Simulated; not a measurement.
# ScN, PBE: a self-consistent calculation at fixed positions

Program: an electronic-structure code (development build), plane waves with its own PAW datasets. The cell is a known structure type with other elements put in, at an estimated volume. It was generated, and needn't be a real material.

## Input

Lengths are in Å, energies in eV and positions fractional. Keys for the starting density, mixing and convergence are left out.

```yaml
crystal:
  lattice:
    - [0.0, 2.24597, 2.24597]
    - [2.24597, 0.0, 2.24597]
    - [2.24597, 2.24597, 0.0]
  atoms:
    - { symbol: Sc, position: [0.0, 0.0, 0.0] }
    - { symbol: "N", position: [0.5, 0.5, 0.5] }
kpoints:
  mp_grid: { grid: [7, 7, 7], shift: [0.0, 0.0, 0.0] }
magnetization:
  spin_polarized: false
scf:
  occupations: { method: fermi_dirac }
  lower_state_search: "off"
hamiltonian:
  pseudopotentials: { kind: paw }
  xc: pbe
basis:
  ecutwfc: 420
```

## Result

- Free energy: -2523.6225 eV per cell, -1261.8113 eV per atom (its zero depends on the PAW datasets)
- Energy extrapolated to zero smearing: -2523.6207 eV per cell
- Valence electrons: 16
- k-points at the start of the run: 20
- Spin: not polarised

Electrons near each atom are the smooth valence density's integral over a sphere (radii in Å: Sc 1.40, N 1.02). The spheres may overlap, only waves up to 11 Å⁻¹ are summed, and the values aren't ionic charges.

| Atom | Electrons |
|---|---|
| Sc 1 | 9.98 |
| N 2 | 4.92 |

Long-wave Fourier components of the smooth valence density, as its integral over the cell times exp(-iG·r), in electrons:

| h k l | d, Å | Re | Im |
|---|---|---|---|
| 0 0 1 | 2.593 | 2.50 | 0.00 |
| 0 1 0 | 2.593 | 2.50 | 0.00 |
| 1 0 0 | 2.593 | 2.50 | 0.00 |
| 1 1 1 | 2.593 | 2.50 | 0.00 |
| 0 1 1 | 2.246 | 7.29 | 0.00 |
| 1 0 1 | 2.246 | 7.29 | 0.00 |
| 1 1 0 | 2.246 | 7.29 | 0.00 |
| 0 1 -1 | 1.588 | 3.89 | 0.00 |
| 1 0 -1 | 1.588 | 3.89 | 0.00 |
| 1 1 2 | 1.588 | 3.89 | 0.00 |
| 1 -1 0 | 1.588 | 3.89 | 0.00 |
| 1 2 1 | 1.588 | 3.89 | 0.00 |
| 2 1 1 | 1.588 | 3.89 | 0.00 |
| 0 1 2 | 1.354 | 1.11 | 0.00 |

This state isn't known to be the ground state.
